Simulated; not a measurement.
# Rb4Ga4H8, PBE: a self-consistent calculation at fixed positions

Program: an electronic-structure code (development build), plane waves with its own PAW datasets. The cell is strained, with displaced atoms. It was generated, and needn't be a real material.

## Input

Lengths are in Å, energies in eV and positions fractional. Keys for the starting density, mixing and convergence are left out.

```yaml
crystal:
  lattice:
    - [7.391446, -0.039987, 0.00144]
    - [-0.024055, 4.487276, 0.004945]
    - [0.001844, 0.010529, 9.453853]
  atoms:
    - { symbol: Rb, position: [0.380346, 0.242187, 0.175823] }
    - { symbol: Rb, position: [0.126252, 0.77329, 0.673579] }
    - { symbol: Rb, position: [0.893993, 0.270809, 0.321518] }
    - { symbol: Rb, position: [0.628457, 0.792285, 0.83248] }
    - { symbol: Ga, position: [0.434815, 0.265108, 0.527482] }
    - { symbol: Ga, position: [0.050598, 0.755666, 0.046333] }
    - { symbol: Ga, position: [0.944881, 0.235195, 0.965902] }
    - { symbol: Ga, position: [0.54398, 0.745411, 0.459139] }
    - { symbol: H, position: [0.219821, 0.255365, 0.4831] }
    - { symbol: H, position: [0.269441, 0.735528, 0.967655] }
    - { symbol: H, position: [0.718902, 0.230186, 0.019742] }
    - { symbol: H, position: [0.787172, 0.755543, 0.513933] }
    - { symbol: H, position: [0.096071, 0.732663, 0.205433] }
    - { symbol: H, position: [0.391037, 0.250275, 0.707873] }
    - { symbol: H, position: [0.6166, 0.764671, 0.293915] }
    - { symbol: H, position: [0.890058, 0.266717, 0.784504] }
kpoints:
  mp_grid: { grid: [3, 4, 2], shift: [0.0, 0.0, 0.5] }
magnetization:
  spin_polarized: false
scf:
  occupations: { method: fermi_dirac }
  lower_state_search: "off"
hamiltonian:
  pseudopotentials: { kind: paw }
  xc: pbe
basis:
  ecutwfc: 420
```

## Result

- Free energy: -28331.1994 eV per cell, -1770.7000 eV per atom (its zero depends on the PAW datasets)
- Energy extrapolated to zero smearing: -28331.1993 eV per cell
- Valence electrons: 96
- k-points at the start of the run: 12
- Spin: not polarised

Electrons near each atom are the smooth valence density's integral over a sphere (radii in Å: Rb 1.40, Ga 1.40, H 0.66). The spheres may overlap, only waves up to 11 Å⁻¹ are summed, and the values aren't ionic charges.

| Atom | Electrons |
|---|---|
| Rb 1 | 7.47 |
| Rb 2 | 7.45 |
| Rb 3 | 7.48 |
| Rb 4 | 7.47 |
| Ga 5 | 12.31 |
| Ga 6 | 12.36 |
| Ga 7 | 12.23 |
| Ga 8 | 12.24 |
| H 9 | 0.67 |
| H 10 | 0.64 |
| H 11 | 0.65 |
| H 12 | 0.62 |
| H 13 | 0.70 |
| H 14 | 0.64 |
| H 15 | 0.66 |
| H 16 | 0.64 |

Long-wave Fourier components of the smooth valence density, as its integral over the cell times exp(-iG·r), in electrons:

| h k l | d, Å | Re | Im |
|---|---|---|---|
| 0 0 1 | 9.454 | 0.11 | -2.14 |
| 1 0 0 | 7.391 | 0.81 | -1.49 |
| 1 0 1 | 5.824 | 33.0 | 2.47 |
| 1 0 -1 | 5.822 | 33.8 | 2.74 |
| 0 0 2 | 4.727 | 25.4 | 0.41 |
| 0 1 0 | 4.487 | 1.96 | -0.14 |
| 0 1 1 | 4.057 | -3.92 | 2.38 |
| 0 1 -1 | 4.050 | 10.5 | -2.30 |
| 1 0 2 | 3.983 | -19.8 | -3.65 |
| 1 0 -2 | 3.981 | 17.6 | 2.36 |
| 1 -1 0 | 3.854 | 1.60 | 0.96 |
| 1 1 0 | 3.817 | 0.38 | 0.34 |
| 2 0 0 | 3.696 | 30.1 | 2.37 |
| 1 -1 -1 | 3.571 | -9.51 | 0.32 |

This state isn't known to be the ground state.
